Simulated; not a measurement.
# Zn4P4Eu2, PBE +U: a self-consistent calculation at fixed positions

Program: an electronic-structure code (development build), plane waves with its own PAW datasets. The cell is a known structure type with other elements put in, at an estimated volume. It was generated, and needn't be a real material.

## Input

Lengths are in Å, energies in eV and positions fractional. Keys for the starting density, mixing and convergence are left out.

```yaml
crystal:
  lattice:
    - [0.0, 7.34468385, 0.0]
    - [4.24045883, 0.0, 0.0]
    - [0.0, 0.0, 7.08739851]
  atoms:
    - { symbol: Zn, position: [0.33335, 0.99995, 0.634] }
    - { symbol: Zn, position: [0.83335, 0.49995, 0.634] }
    - { symbol: Zn, position: [0.16665, 0.50005, 0.366] }
    - { symbol: Zn, position: [0.66665, 5.0e-05, 0.366] }
    - { symbol: P, position: [0.33335, 0.99995, 0.2589] }
    - { symbol: P, position: [0.83335, 0.49995, 0.2589] }
    - { symbol: P, position: [0.16665, 0.50005, 0.7411] }
    - { symbol: P, position: [0.66665, 5.0e-05, 0.7411] }
    - { symbol: Eu, position: [0.0, 0.0, 0.0] }
    - { symbol: Eu, position: [0.5, 0.5, 0.0] }
kpoints:
  mp_grid: { grid: [3, 4, 3], shift: [0.0, 0.5, 0.5] }
magnetization:
  spin_polarized: true
scf:
  occupations: { method: fermi_dirac }
hamiltonian:
  pseudopotentials: { kind: paw }
  xc: pbe
  hubbard:
    projectors: all-electron-ortho-atomic
    sites: [{ species: Eu, l: f, u_eff: 6.45 }]
total_charge: 1
basis:
  ecutwfc: 420
```

## Result

- Free energy: -33846.0441 eV per cell, -3384.6044 eV per atom (its zero depends on the PAW datasets)
- Energy extrapolated to zero smearing: -33845.9897 eV per cell
- Valence electrons: 101
- k-points at the start of the run: 18
- Spin: collinear
- Total spin moment of the cell: about 13.7 μB

Electrons near each atom are the smooth valence density's integral over a sphere (radii in Å: Zn 1.40, P 1.39, Eu 1.40). The spheres may overlap, only waves up to 11 Å⁻¹ are summed, and the values aren't ionic charges. The spin moments are the program's own, from other spheres that don't overlap.

| Atom | Electrons | Spin moment, μB |
|---|---|---|
| Zn 1 | 11.10 | -0.01 |
| Zn 2 | 11.10 | -0.01 |
| Zn 3 | 11.10 | -0.01 |
| Zn 4 | 11.10 | -0.01 |
| P 5 | 4.40 | -0.05 |
| P 6 | 4.40 | -0.05 |
| P 7 | 4.40 | -0.05 |
| P 8 | 4.40 | -0.05 |
| Eu 9 | 14.79 | 6.84 |
| Eu 10 | 14.79 | 6.84 |

Long-wave Fourier components of the smooth valence density, as its integral over the cell times exp(-iG·r), in electrons:

| h k l | d, Å | Re | Im |
|---|---|---|---|
| 0 0 1 | 7.087 | -0.50 | 0.00 |
| 1 1 0 | 3.672 | -0.88 | 0.00 |
| 1 -1 0 | 3.672 | -0.90 | 0.00 |
| 2 0 0 | 3.672 | -0.90 | 0.00 |
| 0 0 2 | 3.544 | 8.38 | 0.00 |
| 1 1 1 | 3.261 | 48.1 | 0.00 |
| 1 1 -1 | 3.261 | 17.5 | 0.00 |
| 1 -1 1 | 3.261 | 48.1 | 0.00 |
| 1 -1 -1 | 3.261 | 17.5 | 0.00 |
| 2 0 1 | 3.261 | 17.5 | 0.00 |
| 2 0 -1 | 3.261 | 48.1 | 0.00 |
| 1 1 2 | 2.550 | -5.13 | 0.00 |
| 1 1 -2 | 2.550 | 46.7 | 0.00 |
| 1 -1 2 | 2.550 | -5.12 | 0.00 |

This state isn't known to be the ground state.
